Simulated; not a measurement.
# SeH2, HSE06 with spin-orbit coupling: a self-consistent calculation at fixed positions

Program: an electronic-structure code (development build), plane waves with its own PAW datasets. The cell is a known structure type with other elements put in, then strained and with its atoms displaced. It was generated, and needn't be a real material.

## Input

Lengths are in Å, energies in eV and positions fractional. Keys for the starting density, mixing and convergence are left out.

```yaml
crystal:
  lattice:
    - [0.029991, 2.668503, 2.618803]
    - [2.66233, 0.002425, 2.646369]
    - [2.623793, 2.657532, 0.040962]
  atoms:
    - { symbol: Se, position: [0.035579, 0.866405, 0.00767] }
    - { symbol: H, position: [0.215162, 0.253868, 0.245293] }
    - { symbol: H, position: [0.744288, 0.66993, 0.756814] }
kpoints:
  mp_grid: { grid: [4, 4, 4], shift: [0, 0, 0] }
magnetization:
  noncollinear: true
  spin_orbit: true
scf:
  occupations: { method: fermi_dirac }
hamiltonian:
  pseudopotentials: { kind: paw_fr }
  xc: hse06
basis:
  ecutwfc: 420
```

## Result

The hybrid ran on the mesh above. Its free energy and density were then corrected to a 6×6×6 mesh, by adding the change that a PBE run showed between the two meshes.

- Free energy: -5498.9574 eV per cell, -1832.9858 eV per atom (its zero depends on the PAW datasets)
- Valence electrons: 18
- k-points at the start of the run: 36
- Spin: spinor wavefunctions, with every site's spin moment under 0.01 μB

Electrons near each atom are the smooth valence density's integral over a sphere (radii in Å: Se 1.40, H 0.66). The spheres may overlap, only waves up to 11 Å⁻¹ are summed, and the values aren't ionic charges.

| Atom | Electrons |
|---|---|
| Se 1 | 14.83 |
| H 2 | 0.49 |
| H 3 | 0.44 |

Long-wave Fourier components of the smooth valence density, as the integral over the cell of the density times exp(-iG·r), in electrons:

| h k l | d, Å | Re | Im |
|---|---|---|---|
| 1 1 1 | 3.070 | 9.37 | 5.96 |
| 0 1 0 | 3.066 | 7.04 | 8.14 |
| 1 0 0 | 3.023 | 10.7 | -2.42 |
| 0 0 1 | 3.006 | 10.8 | -0.54 |
| 1 0 1 | 2.662 | 8.59 | -2.87 |
| 0 1 1 | 2.627 | 5.94 | 6.86 |
| 1 1 0 | 2.611 | 7.11 | 5.38 |
| 1 2 1 | 1.877 | 1.70 | 7.42 |
| 1 -1 0 | 1.873 | 4.12 | -6.31 |
| 2 1 1 | 1.869 | 7.29 | 2.73 |
| 1 1 2 | 1.867 | 6.77 | 3.75 |
| 0 1 -1 | 1.859 | 5.12 | 5.64 |
| 1 0 -1 | 1.828 | 7.48 | -1.12 |
| 2 1 2 | 1.605 | 5.84 | 1.71 |

This state isn't known to be the ground state.
